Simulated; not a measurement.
# Pd4IrLa, PBE +U with spin-orbit coupling: a self-consistent calculation at fixed positions

Program: an electronic-structure code (development build), plane waves with its own PAW datasets. The cell is a crystal's, with a point defect. It was generated, and needn't be a real material.

## Input

Lengths are in Å, energies in eV and positions fractional. Keys for the starting density, mixing and convergence are left out.

```yaml
crystal:
  lattice:
    - [2.51567, 4.408334, -0.139542]
    - [-2.871582, 4.61382, -0.094521]
    - [-0.037639, -0.112979, 4.34538]
  atoms:
    - { symbol: Pd, position: [0.319831, 0.343442, 0.988785], spin: 1, spin_axis: [-0.00866, -0.02599, 0.99962] }
    - { symbol: Pd, position: [0.673123, 0.664091, 0.995923], spin: 1, spin_axis: [-0.00866, -0.02599, 0.99962] }
    - { symbol: Ir, position: [0.51616, 0.483518, 0.493416], spin: 1, spin_axis: [-0.00866, -0.02599, 0.99962] }
    - { symbol: Pd, position: [0.490273, 0.004032, 0.507438], spin: 1, spin_axis: [-0.00866, -0.02599, 0.99962] }
    - { symbol: Pd, position: [0.001677, 0.509246, 0.508355], spin: 1, spin_axis: [-0.00866, -0.02599, 0.99962] }
    - { symbol: La, position: [0.996887, 0.016022, 0.020644] }
kpoints:
  mp_grid: { grid: [4, 4, 4], shift: [0.5, 0.0, 0.5] }
magnetization:
  noncollinear: true
  spin_orbit: true
scf:
  occupations: { method: fermi_dirac }
hamiltonian:
  pseudopotentials: { kind: paw_fr }
  xc: pbe
  hubbard:
    projectors: all-electron-ortho-atomic
    sites: [{ species: Ir, l: d, u_eff: 3.54 }]
basis:
  ecutwfc: 420
```

## Result

- Free energy: -46122.1709 eV per cell, -7687.0285 eV per atom (its zero depends on the PAW datasets)
- Energy extrapolated to zero smearing: -46122.1051 eV per cell
- Valence electrons: 100
- k-points at the start of the run: 64
- Spin: spinor wavefunctions, with every site's spin moment under 0.01 μB

Electrons near each atom are the smooth valence density's integral over a sphere (radii in Å: Pd 1.40, Ir 1.40, La 1.40). The spheres may overlap, only waves up to 11 Å⁻¹ are summed, and the values aren't ionic charges.

| Atom | Electrons |
|---|---|
| Pd 1 | 17.55 |
| Pd 2 | 17.51 |
| Ir 3 | 16.14 |
| Pd 4 | 17.44 |
| Pd 5 | 17.63 |
| La 6 | 8.21 |

Eigenvalues of the Hubbard occupation matrices (spin and orbital together):

- Ir 3 5d: 0.67 0.67 0.77 0.78 0.83 0.83 0.92 0.92 0.94 0.94

Long-wave Fourier components of the smooth valence density, as its integral over the cell times exp(-iG·r), in electrons:

| h k l | d, Å | Re | Im |
|---|---|---|---|
| 0 1 0 | 4.781 | -22.6 | -1.26 |
| 1 1 0 | 4.496 | -24.6 | -0.02 |
| 1 0 0 | 4.462 | -19.6 | 0.14 |
| 0 0 1 | 4.340 | -6.58 | 1.43 |
| 0 1 -1 | 3.230 | 1.59 | 1.44 |
| 1 1 -1 | 3.209 | 5.97 | 2.06 |
| 0 1 1 | 3.197 | 2.17 | -0.26 |
| 1 0 -1 | 3.180 | 3.42 | 0.25 |
| 1 0 1 | 3.047 | 4.23 | -0.85 |
| 1 1 1 | 3.043 | 4.59 | -3.45 |
| 1 2 0 | 2.709 | 15.4 | -3.52 |
| 1 -1 0 | 2.687 | 11.6 | -1.86 |
| 2 1 0 | 2.535 | 14.3 | 2.82 |
| 0 2 0 | 2.390 | 20.3 | -0.12 |

This state isn't known to be the ground state.
